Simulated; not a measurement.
# NiO3Y, PBE +U: a self-consistent calculation at fixed positions

Program: an electronic-structure code (development build), plane waves with its own PAW datasets. The cell is a known structure type with other elements put in, at an estimated volume. It was generated, and needn't be a real material.

## Input

Lengths are in Å, energies in eV and positions fractional. Keys for the starting density, mixing and convergence are left out.

```yaml
crystal:
  lattice:
    - [3.80696783, 0.0, 0.0]
    - [0.0, 3.80696783, 0.0]
    - [0.0, 0.0, 3.80696783]
  atoms:
    - { symbol: Ni, position: [0.0, 0.0, 0.0], spin: -1.4 }
    - { symbol: O, position: [0.5, 0.0, 0.0] }
    - { symbol: O, position: [0.0, 0.5, 0.0] }
    - { symbol: O, position: [0.0, 0.0, 0.5] }
    - { symbol: "Y", position: [0.5, 0.5, 0.5] }
kpoints:
  mp_grid: { grid: [5, 5, 5], shift: [0.0, 0.0, 0.0] }
magnetization:
  spin_polarized: true
scf:
  occupations: { method: fermi_dirac, width: 0.0966 }
hamiltonian:
  pseudopotentials: { kind: paw }
  xc: pbe
  hubbard:
    projectors: all-electron-ortho-atomic
    sites: [{ species: Ni, l: d, u_eff: 5.19 }]
basis:
  ecutwfc: 420
```

## Result

- Free energy: -11390.9803 eV per cell, -2278.1961 eV per atom (its zero depends on the PAW datasets)
- Valence electrons: 47
- Spin: collinear
- Total spin moment of the cell: about -1.0 μB

Electrons near each atom are the smooth valence density's integral over a sphere (radii in Å: Ni 1.38, O 0.95, Y 1.40). The spheres may overlap, only waves up to 11 Å⁻¹ are summed, and the values aren't ionic charges. The spin moments are the program's own, from other spheres that don't overlap.

| Atom | Electrons | Spin moment, μB |
|---|---|---|
| Ni 1 | 18.79 | -1.20 |
| O 2 | 5.68 | 0.08 |
| O 3 | 5.68 | 0.08 |
| O 4 | 5.68 | 0.08 |
| Y 5 | 8.61 | 0.00 |

Eigenvalues of the Hubbard occupation matrices (spin up; spin down):

- Ni 1 3d: 0.25 0.25 1.00 1.00 1.00; 0.86 0.86 1.00 1.00 1.00

Long-wave Fourier components of the smooth valence density, as the integral over the cell of the density times exp(-iG·r), in electrons:

| h k l | d, Å | Re | Im |
|---|---|---|---|
| 0 0 1 | 3.807 | 13.3 | 0.00 |
| 0 1 0 | 3.807 | 13.3 | 0.00 |
| 1 0 0 | 3.807 | 13.3 | 0.00 |
| 0 1 1 | 2.692 | 13.1 | 0.00 |
| 0 1 -1 | 2.692 | 13.1 | 0.00 |
| 1 0 1 | 2.692 | 13.1 | 0.00 |
| 1 0 -1 | 2.692 | 13.1 | 0.00 |
| 1 1 0 | 2.692 | 13.1 | 0.00 |
| 1 -1 0 | 2.692 | 13.1 | 0.00 |
| 1 1 1 | 2.198 | -2.39 | 0.00 |
| 1 1 -1 | 2.198 | -2.39 | 0.00 |
| 1 -1 1 | 2.198 | -2.39 | 0.00 |
| 1 -1 -1 | 2.198 | -2.39 | 0.00 |
| 0 0 2 | 1.903 | 20.9 | 0.00 |

This state isn't known to be the ground state.
